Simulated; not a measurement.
# BiBr4N, BLYP: a self-consistent calculation at fixed positions

Program: an electronic-structure code (development build), plane waves with its own PAW datasets. The cell is a known structure type with other elements put in, at an estimated volume, with no exact symmetry. It was generated, and needn't be a real material.

## Input

Lengths are in Å, energies in eV and positions fractional. Keys for the starting density, mixing and convergence are left out.

```yaml
crystal:
  lattice:
    - [9.10981, 0.0, 0.0]
    - [0.019082, 9.113089, 0.0]
    - [-0.01325, -0.006988, 4.464643]
  atoms:
    - { symbol: Bi, position: [0.0, 0.0, 0.0] }
    - { symbol: Br, position: [0.075, 0.268, 0.07] }
    - { symbol: Br, position: [0.741, 0.071, 0.062] }
    - { symbol: Br, position: [0.266, 0.938, 0.061] }
    - { symbol: "N", position: [0.013, 0.003, 0.611] }
    - { symbol: Br, position: [0.934, 0.74, 0.06] }
kpoints:
  mp_grid: { grid: [2, 2, 4], shift: [0.0, 0.0, 0.5] }
magnetization:
  spin_polarized: false
scf:
  occupations: { method: methfessel_paxton, width: 0.0184 }
  lower_state_search: "off"
hamiltonian:
  pseudopotentials: { kind: paw }
  xc: blyp
basis:
  ecutwfc: 420
```

## Result

- Free energy: -23982.8610 eV per cell, -3997.1435 eV per atom (its zero depends on the PAW datasets)
- Energy extrapolated to zero smearing: -23982.8609 eV per cell
- Valence electrons: 48
- k-points at the start of the run: 8
- Spin: not polarised

Electrons near each atom are the smooth valence density's integral over a sphere (radii in Å: Bi 1.40, Br 1.40, N 1.02). The spheres may overlap, only waves up to 11 Å⁻¹ are summed, and the values aren't ionic charges.

| Atom | Electrons |
|---|---|
| Bi 1 | 13.58 |
| Br 2 | 6.01 |
| Br 3 | 6.07 |
| Br 4 | 6.03 |
| N 5 | 4.85 |
| Br 6 | 6.07 |

Long-wave Fourier components of the smooth valence density, as its integral over the cell times exp(-iG·r), in electrons:

| h k l | d, Å | Re | Im |
|---|---|---|---|
| 0 1 0 | 9.113 | 28.9 | -0.40 |
| 1 0 0 | 9.110 | 28.9 | -0.70 |
| 1 1 0 | 6.449 | 15.1 | -0.35 |
| 1 -1 0 | 6.436 | 15.7 | -0.33 |
| 0 2 0 | 4.556 | 11.9 | -0.04 |
| 2 0 0 | 4.555 | 11.4 | -0.62 |
| 0 0 1 | 4.465 | 24.5 | -4.49 |
| 1 2 0 | 4.079 | 12.8 | -0.38 |
| 2 1 0 | 4.078 | -1.29 | 0.44 |
| 1 -2 0 | 4.072 | -0.92 | -0.59 |
| 2 -1 0 | 4.071 | 12.8 | -0.68 |
| 1 0 -1 | 4.014 | 13.2 | 0.36 |
| 0 1 -1 | 4.012 | 13.6 | 0.06 |
| 0 1 1 | 4.007 | 13.0 | -0.08 |

This state isn't known to be the ground state.
